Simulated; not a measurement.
# HfLi2F6, HSE06: a self-consistent calculation at fixed positions

Program: an electronic-structure code (development build), plane waves with its own PAW datasets. The cell is strained, with displaced atoms. It was generated, and needn't be a real material.

## Input

Lengths are in Å, energies in eV and positions fractional. Keys for the starting density, mixing and convergence are left out.

```yaml
crystal:
  lattice:
    - [2.469569, 4.291676, -0.006134]
    - [-2.484689, 4.300406, 0.001569]
    - [-0.007192, -0.00246, 4.6292]
  atoms:
    - { symbol: Hf, position: [0.014101, 0.981458, 0.937412] }
    - { symbol: Li, position: [0.355877, 0.344169, 0.512638] }
    - { symbol: Li, position: [0.652814, 0.65119, 0.5092] }
    - { symbol: F, position: [0.95403, 0.344642, 0.20399] }
    - { symbol: F, position: [0.704168, 0.986448, 0.293615] }
    - { symbol: F, position: [0.310918, 0.680783, 0.234695] }
    - { symbol: F, position: [0.708885, 0.318846, 0.720664] }
    - { symbol: F, position: [0.335751, 0.97639, 0.733032] }
    - { symbol: F, position: [0.027388, 0.696792, 0.705103] }
kpoints:
  mp_grid: { grid: [3, 3, 2], shift: [0, 0, 0] }
magnetization:
  spin_polarized: false
scf:
  occupations: { method: fermi_dirac }
hamiltonian:
  pseudopotentials: { kind: paw }
  xc: hse06
total_charge: 2
basis:
  ecutwfc: 420
```

## Result

The hybrid ran on the mesh above. Its free energy and density were then corrected to a 4×4×4 mesh, by adding the change that a PBE run showed between the two meshes.

- Free energy: -20996.0678 eV per cell, -2332.8964 eV per atom (its zero depends on the PAW datasets)
- Valence electrons: 72
- k-points at the start of the run: 10
- Spin: not polarised

Electrons near each atom are the smooth valence density's integral over a sphere (radii in Å: Hf 1.40, Li 1.40, F 0.96). The spheres may overlap, only waves up to 11 Å⁻¹ are summed, and the values aren't ionic charges.

| Atom | Electrons |
|---|---|
| Hf 1 | 25.04 |
| Li 2 | 3.26 |
| Li 3 | 3.61 |
| F 4 | 6.50 |
| F 5 | 6.46 |
| F 6 | 6.58 |
| F 7 | 6.74 |
| F 8 | 6.78 |
| F 9 | 6.87 |

Long-wave Fourier components of the smooth valence density, as its integral over the cell times exp(-iG·r), in electrons:

| h k l | d, Å | Re | Im |
|---|---|---|---|
| 0 0 1 | 4.629 | 12.1 | 8.77 |
| 0 1 0 | 4.298 | 19.5 | 4.57 |
| 1 1 0 | 4.296 | 24.0 | 0.03 |
| 1 0 0 | 4.285 | 21.1 | -0.26 |
| 0 1 1 | 3.153 | 15.6 | 8.44 |
| 1 1 -1 | 3.151 | 16.9 | -10.4 |
| 1 0 -1 | 3.150 | 16.9 | -9.44 |
| 1 1 1 | 3.147 | 18.4 | 3.96 |
| 0 1 -1 | 3.147 | 16.8 | -7.76 |
| 1 0 1 | 3.140 | 21.9 | 2.92 |
| 1 2 0 | 2.483 | 2.80 | 3.27 |
| 1 -1 0 | 2.477 | 1.04 | -3.15 |
| 2 1 0 | 2.476 | 9.71 | 0.30 |
| 0 0 2 | 2.315 | -11.5 | 3.54 |

This state isn't known to be the ground state.
